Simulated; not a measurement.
# AuZnGa2Tm2, r2SCAN: a self-consistent calculation at fixed positions

Program: an electronic-structure code (development build), plane waves with its own PAW datasets. The cell is a crystal's, with a point defect. It was generated, and needn't be a real material.

## Input

Lengths are in Å, energies in eV and positions fractional. Keys for the starting density, mixing and convergence are left out.

```yaml
crystal:
  lattice:
    - [-2.126053, 3.529779, 3.703009]
    - [4.265246, -0.016856, 0.023002]
    - [2.099479, 3.268692, -3.480002]
  atoms:
    - { symbol: Au, position: [0.925195, 0.692061, 0.512199] }
    - { symbol: Zn, position: [0.438544, 0.642018, 0.12267] }
    - { symbol: Ga, position: [0.330464, 0.050152, 0.309444] }
    - { symbol: Ga, position: [0.735896, 0.017519, 0.673839] }
    - { symbol: Tm, position: [0.290547, 0.268783, 0.678272] }
    - { symbol: Tm, position: [0.89367, 0.364012, 0.128662] }
kpoints:
  mp_grid: { grid: [4, 5, 4], shift: [0.5, 0.0, 0.0] }
magnetization:
  spin_polarized: false
scf:
  occupations: { method: gaussian, width: 0.0151 }
  lower_state_search: standard
hamiltonian:
  pseudopotentials: { kind: paw }
  xc: r2scan
basis:
  ecutwfc: 500
```

## Result

- Free energy: -49915.4601 eV per cell, -8319.2434 eV per atom (its zero depends on the PAW datasets)
- Energy extrapolated to zero smearing: -49915.4584 eV per cell
- Valence electrons: 103
- k-points at the start of the run: 40
- Spin: not polarised

Electrons near each atom are the smooth valence density's integral over a sphere (radii in Å: Au 1.40, Zn 1.40, Ga 1.40, Tm 1.40). The spheres may overlap, only waves up to 11 Å⁻¹ are summed, and the values aren't ionic charges.

| Atom | Electrons |
|---|---|
| Au 1 | 18.30 |
| Zn 2 | 11.68 |
| Ga 3 | 12.77 |
| Ga 4 | 12.48 |
| Tm 5 | 21.14 |
| Tm 6 | 21.09 |

Long-wave Fourier components of the smooth valence density, as its integral over the cell times exp(-iG·r), in electrons:

| h k l | d, Å | Re | Im |
|---|---|---|---|
| 1 0 0 | 5.110 | 8.54 | -2.26 |
| 0 0 1 | 4.780 | -12.4 | -3.05 |
| 0 1 0 | 3.687 | -4.64 | -14.9 |
| 1 -1 -1 | 3.651 | -11.1 | -3.98 |
| 1 -1 0 | 3.625 | 0.36 | -3.68 |
| 0 1 1 | 3.598 | -6.27 | 2.86 |
| 1 0 -1 | 3.597 | -7.67 | 7.96 |
| 1 0 1 | 3.393 | -1.57 | 1.65 |
| 1 1 0 | 2.603 | -20.9 | -3.41 |
| 2 -1 -1 | 2.587 | -14.8 | 0.19 |
| 2 0 0 | 2.555 | -10.3 | 39.8 |
| 2 -1 0 | 2.538 | -26.1 | -32.6 |
| 1 1 1 | 2.531 | -11.0 | -33.8 |
| 0 1 -1 | 2.521 | -18.9 | -13.0 |

This state isn't known to be the ground state.
